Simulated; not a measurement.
# Au12S10Cs8, r2SCAN: a self-consistent calculation at fixed positions

Program: an electronic-structure code (development build), plane waves with its own PAW datasets. The cell is a slab in vacuum. It was generated, and needn't be a real material.

## Input

Lengths are in Å, energies in eV and positions fractional. Keys for the starting density, mixing and convergence are left out.

```yaml
crystal:
  lattice:
    - [10.26728, 0.0, 0.0]
    - [-5.0552, 10.378777, 0.0]
    - [0.0, 0.0, 25.48016525]
  atoms:
    - { symbol: Au, position: [0.827656, 0.763848, 0.46807313] }
    - { symbol: Au, position: [0.959338, 0.02365, 0.64720085] }
    - { symbol: Au, position: [0.481445, 0.228708, 0.35705054] }
    - { symbol: Au, position: [0.612714, 0.483552, 0.53543769] }
    - { symbol: Au, position: [0.847259, 0.308138, 0.33359281] }
    - { symbol: Au, position: [0.975253, 0.570661, 0.51450206] }
    - { symbol: Au, position: [0.631277, 0.888055, 0.43787718] }
    - { symbol: Au, position: [0.758571, 0.141747, 0.62241023] }
    - { symbol: Au, position: [0.289089, 0.700709, 0.48347869] }
    - { symbol: Au, position: [0.420595, 0.947581, 0.66640719] }
    - { symbol: Au, position: [0.359469, 0.979346, 0.41774481] }
    - { symbol: Au, position: [0.482782, 0.228097, 0.59804867] }
    - { symbol: S, position: [0.862261, 0.97634, 0.47331389] }
    - { symbol: S, position: [0.992175, 0.234528, 0.65446086] }
    - { symbol: S, position: [0.331584, 0.154435, 0.42889049] }
    - { symbol: S, position: [0.456905, 0.413634, 0.61002178] }
    - { symbol: S, position: [0.046159, 0.344139, 0.38136965] }
    - { symbol: S, position: [0.178905, 0.605028, 0.56057769] }
    - { symbol: Cs, position: [0.02072, 0.038201, 0.34413116] }
    - { symbol: Cs, position: [0.14356, 0.296279, 0.52245301] }
    - { symbol: Cs, position: [0.033465, 0.671025, 0.36243498] }
    - { symbol: Cs, position: [0.161661, 0.922, 0.5466095] }
    - { symbol: Cs, position: [0.460701, 0.513624, 0.39844638] }
    - { symbol: Cs, position: [0.597262, 0.778514, 0.58029342] }
    - { symbol: Cs, position: [0.719521, 0.225919, 0.4738272] }
    - { symbol: Cs, position: [0.844033, 0.482654, 0.65390511] }
    - { symbol: S, position: [0.39359, 0.786683, 0.40342788] }
    - { symbol: S, position: [0.526251, 0.051724, 0.58417518] }
    - { symbol: S, position: [0.778966, 0.543453, 0.46472622] }
    - { symbol: S, position: [0.901205, 0.798776, 0.64822484] }
kpoints:
  mp_grid: { grid: [2, 2, 1], shift: [0.0, 0.0, 0.0] }
magnetization:
  spin_polarized: false
scf:
  occupations: { method: gaussian, width: 0.1826 }
  lower_state_search: "off"
hamiltonian:
  pseudopotentials: { kind: paw }
  xc: r2scan
efield:
  axis: 3
  dipole_correction: true
basis:
  ecutwfc: 500
```

## Result

- Free energy: -212521.5344 eV per cell, -7084.0511 eV per atom (its zero depends on the PAW datasets)
- Energy extrapolated to zero smearing: -212521.4188 eV per cell
- Valence electrons: 360
- k-points at the start of the run: 4
- Spin: not polarised

Electrons near each atom are the smooth valence density's integral over a sphere (radii in Å: Au 1.40, S 1.32, Cs 1.40). The spheres may overlap, only waves up to 11 Å⁻¹ are summed, and the values aren't ionic charges.

| Atom | Electrons |
|---|---|
| Au 1 | 17.93 |
| Au 2 | 17.86 |
| Au 3 | 17.80 |
| Au 4 | 17.89 |
| Au 5 | 17.80 |
| Au 6 | 18.02 |
| Au 7 | 17.93 |
| Au 8 | 17.93 |
| Au 9 | 17.99 |
| Au 10 | 17.67 |
| Au 11 | 18.01 |
| Au 12 | 17.98 |
| S 13 | 5.43 |
| S 14 | 5.38 |
| S 15 | 5.53 |
| S 16 | 5.37 |
| S 17 | 5.28 |
| S 18 | 5.47 |
| Cs 19 | 6.67 |
| Cs 20 | 6.67 |
| Cs 21 | 6.67 |
| Cs 22 | 6.68 |
| Cs 23 | 6.67 |
| Cs 24 | 6.68 |
| Cs 25 | 6.68 |
| Cs 26 | 6.68 |
| S 27 | 5.51 |
| S 28 | 5.46 |
| S 29 | 5.57 |
| S 30 | 5.17 |

Long-wave Fourier components of the smooth valence density, as the integral over the cell of the density times exp(-iG·r), in electrons:

| h k l | d, Å | Re | Im |
|---|---|---|---|
| 0 0 1 | 25.480 | -284 | 9.11 |
| 0 0 2 | 12.740 | 115 | -7.76 |
| 0 1 0 | 10.379 | 33.6 | -10.8 |
| 0 1 1 | 9.612 | -17.2 | 12.1 |
| 0 1 -1 | 9.612 | -15.0 | -27.6 |
| 1 0 0 | 9.231 | -20.4 | 35.8 |
| 1 -1 0 | 9.175 | -41.5 | -29.1 |
| 1 0 1 | 8.679 | 11.1 | -25.3 |
| 1 0 -1 | 8.679 | 31.0 | -26.6 |
| 1 -1 1 | 8.633 | 22.5 | 31.9 |
| 1 -1 -1 | 8.633 | 32.7 | 16.7 |
| 0 0 3 | 8.493 | 25.5 | -5.55 |
| 0 1 2 | 8.047 | -35.7 | 34.2 |
| 0 1 -2 | 8.047 | -9.00 | 60.2 |

This state isn't known to be the ground state.
